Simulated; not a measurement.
# CoO2Zn2, HSE06: a self-consistent calculation at fixed positions

Program: an electronic-structure code (development build), plane waves with its own PAW datasets. The cell is a known structure type with other elements put in, at an estimated volume. It was generated, and needn't be a real material.

## Input

Lengths are in Å, energies in eV and positions fractional. Keys for the starting density, mixing and convergence are left out.

```yaml
crystal:
  lattice:
    - [0.0, 2.764385, 0.0]
    - [4.18626, 0.0, 0.0]
    - [2.09313, 1.382192, -4.547987]
  atoms:
    - { symbol: Co, position: [0.0, 0.0, 0.0], spin: 3.0 }
    - { symbol: O, position: [0.3627, 0.8627, 0.2746] }
    - { symbol: O, position: [0.6373, 0.1373, 0.7254] }
    - { symbol: Zn, position: [0.35758, 0.35758, 0.28484] }
    - { symbol: Zn, position: [0.64242, 0.64242, 0.71516] }
kpoints:
  mp_grid: { grid: [7, 5, 4], shift: [0, 0, 0] }
magnetization:
  spin_polarized: true
scf:
  occupations: { method: cold, width: 0.1033 }
hamiltonian:
  pseudopotentials: { kind: paw }
  xc: hse06
basis:
  ecutwfc: 420
```

## Result

- Free energy: -12894.6179 eV per cell, -2578.9236 eV per atom (its zero depends on the PAW datasets)
- Energy extrapolated to zero smearing: -12894.6182 eV per cell
- Valence electrons: 53
- k-points at the start of the run: 71
- Spin: collinear
- Total spin moment of the cell: about 0.9 μB

Electrons near each atom are the smooth valence density's integral over a sphere (radii in Å: Co 1.39, O 0.95, Zn 1.40). The spheres may overlap, only waves up to 11 Å⁻¹ are summed, and the values aren't ionic charges. The spin moments are the program's own, from other spheres that don't overlap.

| Atom | Electrons | Spin moment, μB |
|---|---|---|
| Co 1 | 17.85 | 0.73 |
| O 2 | 5.79 | 0.00 |
| O 3 | 5.79 | 0.00 |
| Zn 4 | 11.33 | 0.02 |
| Zn 5 | 11.33 | 0.02 |

Long-wave Fourier components of the smooth valence density, as its integral over the cell times exp(-iG·r), in electrons:

| h k l | d, Å | Re | Im |
|---|---|---|---|
| 0 0 1 | 4.548 | 8.82 | 0.00 |
| 0 1 0 | 3.803 | 8.55 | 0.00 |
| 0 1 1 | 3.803 | 8.55 | 0.00 |
| 1 0 0 | 2.645 | -3.33 | 0.00 |
| 1 0 1 | 2.645 | -3.33 | 0.00 |
| 0 1 2 | 2.456 | 18.0 | 0.00 |
| 0 1 -1 | 2.456 | 18.0 | 0.00 |
| 1 1 1 | 2.307 | 17.9 | 0.00 |
| 1 -1 0 | 2.307 | 17.9 | 0.00 |
| 0 0 2 | 2.274 | -8.96 | 0.00 |
| 0 2 1 | 2.093 | 29.8 | 0.00 |
| 1 1 0 | 2.057 | 8.01 | 0.00 |
| 1 -1 -1 | 2.057 | 8.01 | 0.00 |
| 1 1 2 | 2.057 | 8.01 | 0.00 |

This state isn't known to be the ground state. A hybrid can settle in a wrong state on a partly filled d or f shell, so these values are doubtful.
